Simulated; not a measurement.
# Ce2Hg2, PBE: a self-consistent calculation at fixed positions

Program: an electronic-structure code (development build), plane waves with its own PAW datasets. The cell is strained, with displaced atoms. It was generated, and needn't be a real material.

## Input

Lengths are in Å, energies in eV and positions fractional. Keys for the starting density, mixing and convergence are left out.

```yaml
crystal:
  lattice:
    - [7.559227, -0.119695, -0.093838]
    - [-0.059847, 3.822346, -0.121508]
    - [-0.046919, -0.121508, 3.850082]
  atoms:
    - { symbol: Ce, position: [0.98871, 0.009961, 0.01384] }
    - { symbol: Ce, position: [0.470138, 0.980112, 0.998022] }
    - { symbol: Hg, position: [0.25629, 0.534333, 0.538582] }
    - { symbol: Hg, position: [0.729068, 0.517739, 0.511225] }
kpoints:
  mp_grid: { grid: [3, 5, 5], shift: [0.0, 0.0, 0.0] }
magnetization:
  spin_polarized: false
scf:
  occupations: { method: fermi_dirac }
  lower_state_search: "off"
hamiltonian:
  pseudopotentials: { kind: paw }
  xc: pbe
basis:
  ecutwfc: 420
```

## Result

- Free energy: -40779.1686 eV per cell, -10194.7922 eV per atom (its zero depends on the PAW datasets)
- Energy extrapolated to zero smearing: -40778.8844 eV per cell
- Valence electrons: 64
- k-points at the start of the run: 38
- Spin: not polarised

Electrons near each atom are the smooth valence density's integral over a sphere (radii in Å: Ce 1.40, Hg 1.40). The spheres may overlap, only waves up to 11 Å⁻¹ are summed, and the values aren't ionic charges.

| Atom | Electrons |
|---|---|
| Ce 1 | 9.30 |
| Ce 2 | 9.36 |
| Hg 3 | 18.73 |
| Hg 4 | 18.65 |

Long-wave Fourier components of the smooth valence density, as its integral over the cell times exp(-iG·r), in electrons:

| h k l | d, Å | Re | Im |
|---|---|---|---|
| 1 0 0 | 7.554 | -3.00 | -1.32 |
| 0 0 1 | 3.843 | -16.4 | 4.17 |
| 0 1 0 | 3.815 | -16.5 | 5.25 |
| 2 0 0 | 3.777 | -16.8 | 0.56 |
| 1 0 -1 | 3.462 | -0.02 | -0.12 |
| 1 -1 0 | 3.451 | 0.85 | 0.58 |
| 1 0 1 | 3.390 | 4.77 | -1.72 |
| 1 1 0 | 3.362 | 3.99 | -2.09 |
| 0 1 -1 | 2.799 | 31.4 | 0.38 |
| 2 0 -1 | 2.730 | 29.4 | 7.83 |
| 2 -1 0 | 2.729 | 29.4 | 7.46 |
| 2 0 1 | 2.659 | 28.5 | 0.17 |
| 2 1 0 | 2.641 | 28.2 | 0.44 |
| 1 -1 1 | 2.628 | -2.60 | -0.23 |

This state isn't known to be the ground state.
